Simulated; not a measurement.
# F6KVCs2, PBE: a self-consistent calculation at fixed positions

Program: an electronic-structure code (development build), plane waves with its own PAW datasets. The cell matches entry 1534152 of the Crystallography Open Database, at 0.972 times its volume per atom.

## Input

Lengths are in Å, energies in eV and positions fractional. Keys for the starting density, mixing and convergence are left out.

```yaml
crystal:
  lattice:
    - [0.0, 4.48073, 4.48073]
    - [4.48073, 0.0, 4.48073]
    - [4.48073, 4.48073, 0.0]
  atoms:
    - { symbol: F, position: [0.785, 0.215, 0.215] }
    - { symbol: F, position: [0.215, 0.785, 0.215] }
    - { symbol: F, position: [0.215, 0.785, 0.785] }
    - { symbol: F, position: [0.785, 0.215, 0.785] }
    - { symbol: F, position: [0.215, 0.215, 0.785] }
    - { symbol: F, position: [0.785, 0.785, 0.215] }
    - { symbol: K, position: [0.5, 0.5, 0.5] }
    - { symbol: V, position: [0.0, 0.0, 0.0] }
    - { symbol: Cs, position: [0.25, 0.25, 0.25] }
    - { symbol: Cs, position: [0.75, 0.75, 0.75] }
kpoints:
  mp_grid: { grid: [4, 4, 4], shift: [0.0, 0.0, 0.0] }
magnetization:
  spin_polarized: false
scf:
  occupations: { method: fermi_dirac }
  lower_state_search: "off"
hamiltonian:
  pseudopotentials: { kind: paw }
  xc: pbe
basis:
  ecutwfc: 420
```

## Result

- Free energy: -20653.3344 eV per cell, -2065.3334 eV per atom (its zero depends on the PAW datasets)
- Energy extrapolated to zero smearing: -20653.1462 eV per cell
- Valence electrons: 82
- k-points at the start of the run: 8
- Spin: not polarised

Electrons near each atom are the smooth valence density's integral over a sphere (radii in Å: F 0.96, K 1.40, V 1.40, Cs 1.40). The spheres may overlap, only waves up to 11 Å⁻¹ are summed, and the values aren't ionic charges.

| Atom | Electrons |
|---|---|
| F 1 | 6.72 |
| F 2 | 6.72 |
| F 3 | 6.72 |
| F 4 | 6.72 |
| F 5 | 6.72 |
| F 6 | 6.72 |
| K 7 | 7.91 |
| V 8 | 13.15 |
| Cs 9 | 6.70 |
| Cs 10 | 6.70 |

Long-wave Fourier components of the smooth valence density, as its integral over the cell times exp(-iG·r), in electrons:

| h k l | d, Å | Re | Im |
|---|---|---|---|
| 0 0 1 | 5.174 | 12.2 | 0.00 |
| 0 1 0 | 5.174 | 12.2 | 0.00 |
| 1 0 0 | 5.174 | 12.2 | 0.00 |
| 1 1 1 | 5.174 | 12.2 | 0.00 |
| 0 1 1 | 4.481 | 20.2 | 0.00 |
| 1 0 1 | 4.481 | 20.2 | 0.00 |
| 1 1 0 | 4.481 | 20.2 | 0.00 |
| 1 2 1 | 3.168 | 11.3 | 0.00 |
| 2 1 1 | 3.168 | 11.3 | 0.00 |
| 0 1 -1 | 3.168 | 11.3 | 0.00 |
| 1 0 -1 | 3.168 | 11.3 | 0.00 |
| 1 1 2 | 3.168 | 11.3 | 0.00 |
| 1 -1 0 | 3.168 | 11.3 | 0.00 |
| 0 1 2 | 2.702 | 1.21 | 0.00 |

This state isn't known to be the ground state.
